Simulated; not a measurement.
# SmO5MoBa2, a composed functional: a self-consistent calculation at fixed positions

Program: an electronic-structure code (development build), plane waves with its own PAW datasets. The cell is a crystal's, with a point defect. It was generated, and needn't be a real material.

## Input

Lengths are in Å, energies in eV and positions fractional. Keys for the starting density, mixing and convergence are left out.

```yaml
crystal:
  lattice:
    - [-0.092908, 5.954724, -0.0151]
    - [5.927856, -0.092908, -0.03975]
    - [2.945681, 2.941623, -4.239357]
  atoms:
    - { symbol: Sm, position: [0.521087, 0.526239, 0.958492] }
    - { symbol: O, position: [0.200129, 0.23594, 0.559816] }
    - { symbol: Mo, position: [0.050546, 0.999355, 0.979901] }
    - { symbol: Ba, position: [0.736854, 0.251878, 0.477802] }
    - { symbol: Ba, position: [0.257931, 0.747992, 0.476902] }
    - { symbol: O, position: [0.267046, 0.249813, 0.980836] }
    - { symbol: O, position: [0.248442, 0.779742, 0.959383] }
    - { symbol: O, position: [0.79699, 0.7629, 0.969739] }
    - { symbol: O, position: [0.74148, 0.218515, 0.035372] }
kpoints:
  mp_grid: { grid: [4, 4, 4], shift: [0.5, 0.5, 0.0] }
magnetization:
  spin_polarized: false
scf:
  occupations: { method: fermi_dirac }
  lower_state_search: "off"
hamiltonian:
  pseudopotentials: { kind: paw }
  xc: { exchange: { b88: 0.17, slater: 0.83 }, correlation: lda }
total_charge: -2
basis:
  ecutwfc: 420
```

## Result

- Free energy: -27392.1903 eV per cell, -3043.5767 eV per atom (its zero depends on the PAW datasets)
- Energy extrapolated to zero smearing: -27391.7994 eV per cell
- Valence electrons: 82
- k-points at the start of the run: 32
- Spin: not polarised

Electrons near each atom are the smooth valence density's integral over a sphere (radii in Å: Sm 1.40, O 0.95, Mo 1.40, Ba 1.40). The spheres may overlap, only waves up to 11 Å⁻¹ are summed, and the values aren't ionic charges.

| Atom | Electrons |
|---|---|
| Sm 1 | 14.28 |
| O 2 | 5.77 |
| Mo 3 | 13.91 |
| Ba 4 | 7.52 |
| Ba 5 | 7.51 |
| O 6 | 5.77 |
| O 7 | 5.83 |
| O 8 | 5.71 |
| O 9 | 5.65 |

Long-wave Fourier components of the smooth valence density, as its integral over the cell times exp(-iG·r), in electrons:

| h k l | d, Å | Re | Im |
|---|---|---|---|
| 0 1 1 | 4.878 | -0.17 | 5.28 |
| 1 0 1 | 4.874 | 2.59 | 1.94 |
| 1 0 0 | 4.849 | -0.26 | -6.87 |
| 0 1 0 | 4.816 | 1.58 | -3.25 |
| 1 -1 0 | 4.267 | 15.2 | -3.81 |
| 0 0 1 | 4.212 | 25.5 | 6.25 |
| 1 1 1 | 4.135 | 15.8 | -2.39 |
| 1 -1 -1 | 3.006 | 18.0 | -11.6 |
| 1 -1 1 | 2.989 | 18.8 | 2.33 |
| 2 0 1 | 2.976 | 8.89 | 0.02 |
| 1 1 2 | 2.970 | 17.9 | 4.92 |
| 0 2 1 | 2.963 | 9.47 | -0.44 |
| 1 1 0 | 2.931 | 17.8 | -3.94 |
| 2 -1 0 | 2.567 | 0.53 | -7.08 |

This state isn't known to be the ground state.
